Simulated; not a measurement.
# Mg3Ni3Gd3, PBE: a self-consistent calculation at fixed positions

Program: an electronic-structure code (development build), plane waves with its own PAW datasets. The cell is a known structure type with other elements put in, then strained and with its atoms displaced. It was generated, and needn't be a real material.

## Input

Lengths are in Å, energies in eV and positions fractional. Keys for the starting density, mixing and convergence are left out.

```yaml
crystal:
  lattice:
    - [3.658557, 6.066703, -0.034117]
    - [-3.763159, 6.127094, -0.135751]
    - [0.055461, -0.053518, 3.937121]
  atoms:
    - { symbol: Mg, position: [0.755383, 0.242992, 0.504072] }
    - { symbol: Mg, position: [0.246198, 0.000202, 0.514964] }
    - { symbol: Mg, position: [0.99898, 0.755143, 0.486694] }
    - { symbol: Ni, position: [0.999594, 0.001768, 0.988258] }
    - { symbol: Ni, position: [0.33766, 0.334088, 0.506674] }
    - { symbol: Ni, position: [0.658994, 0.665166, 0.491227] }
    - { symbol: Gd, position: [0.412285, 0.587675, 0.000964] }
    - { symbol: Gd, position: [0.584979, 0.001377, 0.993909] }
    - { symbol: Gd, position: [0.003871, 0.410728, 0.010369] }
kpoints:
  mp_grid: { grid: [3, 3, 5], shift: [0.0, 0.5, 0.0] }
magnetization:
  spin_polarized: false
scf:
  occupations: { method: fermi_dirac }
  lower_state_search: "off"
hamiltonian:
  pseudopotentials: { kind: paw }
  xc: pbe
basis:
  ecutwfc: 420
```

## Result

- Free energy: -51268.6756 eV per cell, -5696.5195 eV per atom (its zero depends on the PAW datasets)
- Energy extrapolated to zero smearing: -51267.3909 eV per cell
- Valence electrons: 138
- k-points at the start of the run: 23
- Spin: not polarised

Electrons near each atom are the smooth valence density's integral over a sphere (radii in Å: Mg 1.40, Ni 1.38, Gd 1.40). The spheres may overlap, only waves up to 11 Å⁻¹ are summed, and the values aren't ionic charges.

| Atom | Electrons |
|---|---|
| Mg 1 | 9.14 |
| Mg 2 | 9.14 |
| Mg 3 | 9.13 |
| Ni 4 | 17.58 |
| Ni 5 | 17.54 |
| Ni 6 | 17.53 |
| Gd 7 | 15.91 |
| Gd 8 | 15.90 |
| Gd 9 | 15.90 |

Long-wave Fourier components of the smooth valence density, as its integral over the cell times exp(-iG·r), in electrons:

| h k l | d, Å | Re | Im |
|---|---|---|---|
| 0 1 0 | 6.383 | -1.36 | -0.50 |
| 1 0 0 | 6.292 | -2.62 | -0.70 |
| 1 1 0 | 6.095 | -0.29 | -0.17 |
| 0 0 1 | 3.935 | -0.71 | 0.80 |
| 1 -1 0 | 3.709 | 22.1 | 9.47 |
| 1 2 0 | 3.588 | 22.0 | 8.59 |
| 2 1 0 | 3.540 | 21.6 | -7.10 |
| 0 1 -1 | 3.408 | 11.2 | -3.30 |
| 1 0 1 | 3.350 | 14.9 | -0.81 |
| 1 1 -1 | 3.348 | 12.0 | -1.50 |
| 1 0 -1 | 3.322 | 12.1 | 0.17 |
| 0 1 1 | 3.294 | 14.5 | 2.70 |
| 1 1 1 | 3.266 | 11.0 | 1.54 |
| 0 2 0 | 3.192 | 14.0 | -0.67 |

This state isn't known to be the ground state.
